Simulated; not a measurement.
# Co2C2O6, r2SCAN: a self-consistent calculation at fixed positions

Program: an electronic-structure code (development build), plane waves with its own PAW datasets. The cell is a known structure type with other elements put in, at an estimated volume. It was generated, and needn't be a real material.

## Input

Lengths are in Å, energies in eV and positions fractional. Keys for the starting density, mixing and convergence are left out.

```yaml
crystal:
  lattice:
    - [2.31937194, 4.0172664, 0.0]
    - [-2.31937194, 4.0172664, 0.0]
    - [0.0, -2.6781776, 5.08278461]
  atoms:
    - { symbol: Co, position: [0.0, 0.0, 0.0] }
    - { symbol: Co, position: [0.5, 0.5, 0.5] }
    - { symbol: C, position: [0.25, 0.25, 0.75] }
    - { symbol: C, position: [0.75, 0.75, 0.25] }
    - { symbol: O, position: [0.5245, 0.9755, 0.75] }
    - { symbol: O, position: [0.25, 0.5245, 0.75] }
    - { symbol: O, position: [0.9755, 0.25, 0.75] }
    - { symbol: O, position: [0.4755, 0.0245, 0.25] }
    - { symbol: O, position: [0.75, 0.4755, 0.25] }
    - { symbol: O, position: [0.0245, 0.75, 0.25] }
kpoints:
  mp_grid: { grid: [5, 5, 4], shift: [0.0, 0.0, 0.0] }
magnetization:
  spin_polarized: false
scf:
  occupations: { method: fermi_dirac }
  lower_state_search: "off"
hamiltonian:
  pseudopotentials: { kind: paw }
  xc: r2scan
basis:
  ecutwfc: 500
```

## Result

- Free energy: -14172.9323 eV per cell, -1417.2932 eV per atom (its zero depends on the PAW datasets)
- Energy extrapolated to zero smearing: -14172.7854 eV per cell
- Valence electrons: 78
- k-points at the start of the run: 33
- Spin: not polarised

Electrons near each atom are the smooth valence density's integral over a sphere (radii in Å: Co 1.39, C 1.06, O 0.95). The spheres may overlap, only waves up to 11 Å⁻¹ are summed, and the values aren't ionic charges.

| Atom | Electrons |
|---|---|
| Co 1 | 16.39 |
| Co 2 | 16.39 |
| C 3 | 6.07 |
| C 4 | 6.07 |
| O 5 | 6.00 |
| O 6 | 6.00 |
| O 7 | 6.00 |
| O 8 | 6.00 |
| O 9 | 6.00 |
| O 10 | 6.00 |

Long-wave Fourier components of the smooth valence density, as its integral over the cell times exp(-iG·r), in electrons:

| h k l | d, Å | Re | Im |
|---|---|---|---|
| 0 1 -1 | 3.554 | 15.5 | 0.00 |
| 1 0 -1 | 3.554 | 15.5 | 0.00 |
| 1 1 0 | 3.554 | 15.5 | 0.00 |
| 0 1 1 | 2.765 | 33.4 | 0.00 |
| 1 0 1 | 2.765 | 33.4 | 0.00 |
| 1 1 -2 | 2.765 | 33.4 | 0.00 |
| 0 0 2 | 2.541 | -4.08 | 0.00 |
| 1 2 -1 | 2.319 | 15.2 | 0.00 |
| 2 1 -1 | 2.319 | 15.2 | 0.00 |
| 1 -1 0 | 2.319 | 15.2 | 0.00 |
| 1 2 -2 | 2.110 | 14.8 | 0.00 |
| 2 1 0 | 2.110 | 14.8 | 0.00 |
| 2 1 -2 | 2.110 | -14.8 | 0.00 |
| 1 2 0 | 2.110 | -14.8 | 0.00 |

This state isn't known to be the ground state.
